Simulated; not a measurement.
# Ir10P5, a composed functional: a self-consistent calculation at fixed positions

Program: an electronic-structure code (development build), plane waves with its own PAW datasets. The cell is a slab in vacuum. It was generated, and needn't be a real material.

## Input

Lengths are in Å, energies in eV and positions fractional. Keys for the starting density, mixing and convergence are left out.

```yaml
crystal:
  lattice:
    - [3.891641, 0.0, 0.0]
    - [-1.725998, 3.261983, 0.0]
    - [0.0, 0.0, 27.145417]
  atoms:
    - { symbol: Ir, position: [0.258973, 0.706815, 0.015452] }
    - { symbol: Ir, position: [0.64418, 0.364796, 0.137063] }
    - { symbol: Ir, position: [0.103562, 0.104841, 0.252741] }
    - { symbol: Ir, position: [0.45385, 0.679783, 0.373003] }
    - { symbol: Ir, position: [0.78467, 0.452315, 0.483012] }
    - { symbol: Ir, position: [0.999689, 0.078507, 0.074236] }
    - { symbol: Ir, position: [0.303277, 0.683634, 0.194962] }
    - { symbol: Ir, position: [0.721368, 0.371655, 0.306825] }
    - { symbol: Ir, position: [0.09743, 0.008485, 0.428421] }
    - { symbol: Ir, position: [0.480948, 0.769396, 0.558979] }
    - { symbol: P, position: [0.30565, 0.692096, 0.104568] }
    - { symbol: P, position: [0.757018, 0.374453, 0.228258] }
    - { symbol: P, position: [0.060989, 0.03273, 0.337717] }
    - { symbol: P, position: [0.448675, 0.750632, 0.458349] }
    - { symbol: P, position: [0.759492, 0.360689, 0.579455] }
kpoints:
  mp_grid: { grid: [5, 6, 1], shift: [0.0, 0.5, 0.0] }
magnetization:
  spin_polarized: false
scf:
  occupations: { method: fermi_dirac }
  lower_state_search: "off"
hamiltonian:
  pseudopotentials: { kind: paw }
  xc: { exchange: { slater: 0.38, rpbe: 0.62 }, correlation: pbe }
basis:
  ecutwfc: 420
```

## Result

- Free energy: -121761.6307 eV per cell, -8117.4420 eV per atom (its zero depends on the PAW datasets)
- Energy extrapolated to zero smearing: -121761.4975 eV per cell
- Valence electrons: 195
- k-points at the start of the run: 15
- Spin: not polarised

Electrons near each atom are the smooth valence density's integral over a sphere (radii in Å: Ir 1.40, P 1.39). The spheres may overlap, only waves up to 11 Å⁻¹ are summed, and the values aren't ionic charges.

| Atom | Electrons |
|---|---|
| Ir 1 | 15.74 |
| Ir 2 | 16.36 |
| Ir 3 | 16.85 |
| Ir 4 | 16.48 |
| Ir 5 | 16.51 |
| Ir 6 | 16.30 |
| Ir 7 | 16.65 |
| Ir 8 | 16.71 |
| Ir 9 | 16.71 |
| Ir 10 | 16.28 |
| P 11 | 5.95 |
| P 12 | 6.72 |
| P 13 | 5.89 |
| P 14 | 6.22 |
| P 15 | 5.38 |

Long-wave Fourier components of the smooth valence density, as its integral over the cell times exp(-iG·r), in electrons:

| h k l | d, Å | Re | Im |
|---|---|---|---|
| 0 0 1 | 27.145 | -24.2 | -96.7 |
| 0 0 2 | 13.573 | 21.2 | -13.4 |
| 0 0 3 | 9.049 | -11.0 | -13.3 |
| 0 0 4 | 6.786 | 9.69 | -15.1 |
| 0 0 5 | 5.429 | 5.51 | -7.17 |
| 0 0 6 | 4.524 | -7.99 | -7.07 |
| 0 0 7 | 3.878 | 13.2 | -5.42 |
| 1 0 0 | 3.440 | -3.90 | -7.84 |
| 1 0 1 | 3.413 | 6.35 | -21.0 |
| 1 0 -1 | 3.413 | 16.9 | -11.6 |
| 0 0 8 | 3.393 | -5.79 | 3.32 |
| 1 0 2 | 3.334 | -1.04 | 3.56 |
| 1 0 -2 | 3.334 | 0.48 | -6.36 |
| 0 1 0 | 3.262 | -8.00 | 9.79 |

This state isn't known to be the ground state.
